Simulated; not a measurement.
# NbCrF6, r2SCAN: a self-consistent calculation at fixed positions

Program: an electronic-structure code (development build), plane waves with its own PAW datasets. The cell matches entry 4030623 of the Crystallography Open Database, at 1.028 times its volume per atom.

## Input

Lengths are in Å, energies in eV and positions fractional. Keys for the starting density, mixing and convergence are left out.

```yaml
crystal:
  lattice:
    - [-2.79589766, 2.79589766, 4.26586096]
    - [2.79589766, -2.79589766, 4.26586096]
    - [2.79589766, 2.79589766, -4.26586096]
  atoms:
    - { symbol: Nb, position: [0.0, 0.0, 0.0] }
    - { symbol: Cr, position: [0.5, 0.5, 0.0] }
    - { symbol: F, position: [0.244, 0.244, 0.488] }
    - { symbol: F, position: [0.244, 0.756, 0.0] }
    - { symbol: F, position: [0.756, 0.756, 0.512] }
    - { symbol: F, position: [0.756, 0.244, 0.0] }
    - { symbol: F, position: [0.216, 0.216, 0.0] }
    - { symbol: F, position: [0.784, 0.784, 0.0] }
kpoints:
  mp_grid: { grid: [4, 4, 5], shift: [0.0, 0.0, 0.5] }
magnetization:
  spin_polarized: true
scf:
  occupations: { method: fermi_dirac }
hamiltonian:
  pseudopotentials: { kind: paw }
  xc: r2scan
basis:
  ecutwfc: 500
```

## Result

- Free energy: -12811.2324 eV per cell, -1601.4041 eV per atom (its zero depends on the PAW datasets)
- Energy extrapolated to zero smearing: -12811.2100 eV per cell
- Valence electrons: 69
- k-points at the start of the run: 27
- Spin: collinear
- Total spin moment of the cell: about 3.1 μB

Electrons near each atom are the smooth valence density's integral over a sphere (radii in Å: Nb 1.40, Cr 1.40, F 0.96). The spheres may overlap, only waves up to 11 Å⁻¹ are summed, and the values aren't ionic charges. The spin moments are the program's own, from other spheres that don't overlap.

| Atom | Electrons | Spin moment, μB |
|---|---|---|
| Nb 1 | 12.54 | -0.37 |
| Cr 2 | 13.15 | 3.20 |
| F 3 | 6.82 | -0.02 |
| F 4 | 6.82 | -0.02 |
| F 5 | 6.82 | -0.02 |
| F 6 | 6.82 | -0.02 |
| F 7 | 6.81 | 0.03 |
| F 8 | 6.81 | 0.03 |

Long-wave Fourier components of the smooth valence density, as its integral over the cell times exp(-iG·r), in electrons:

| h k l | d, Å | Re | Im |
|---|---|---|---|
| 0 1 0 | 4.677 | 1.57 | 0.00 |
| 0 1 -1 | 4.677 | 1.57 | 0.00 |
| 1 0 0 | 4.677 | 1.57 | 0.00 |
| 1 0 -1 | 4.677 | 1.57 | 0.00 |
| 1 1 -1 | 4.266 | 33.5 | 0.00 |
| 0 0 1 | 3.954 | 31.3 | 0.00 |
| 1 -1 0 | 3.954 | 31.3 | 0.00 |
| 0 2 -1 | 2.900 | 5.77 | 0.00 |
| 1 1 0 | 2.900 | 5.77 | 0.00 |
| 1 1 -2 | 2.900 | 5.77 | 0.00 |
| 2 0 -1 | 2.900 | 5.77 | 0.00 |
| 1 -1 1 | 2.796 | 4.59 | 0.00 |
| 1 -1 -1 | 2.796 | 4.59 | 0.00 |
| 1 2 -2 | 2.535 | -7.95 | 0.00 |

This state isn't known to be the ground state.
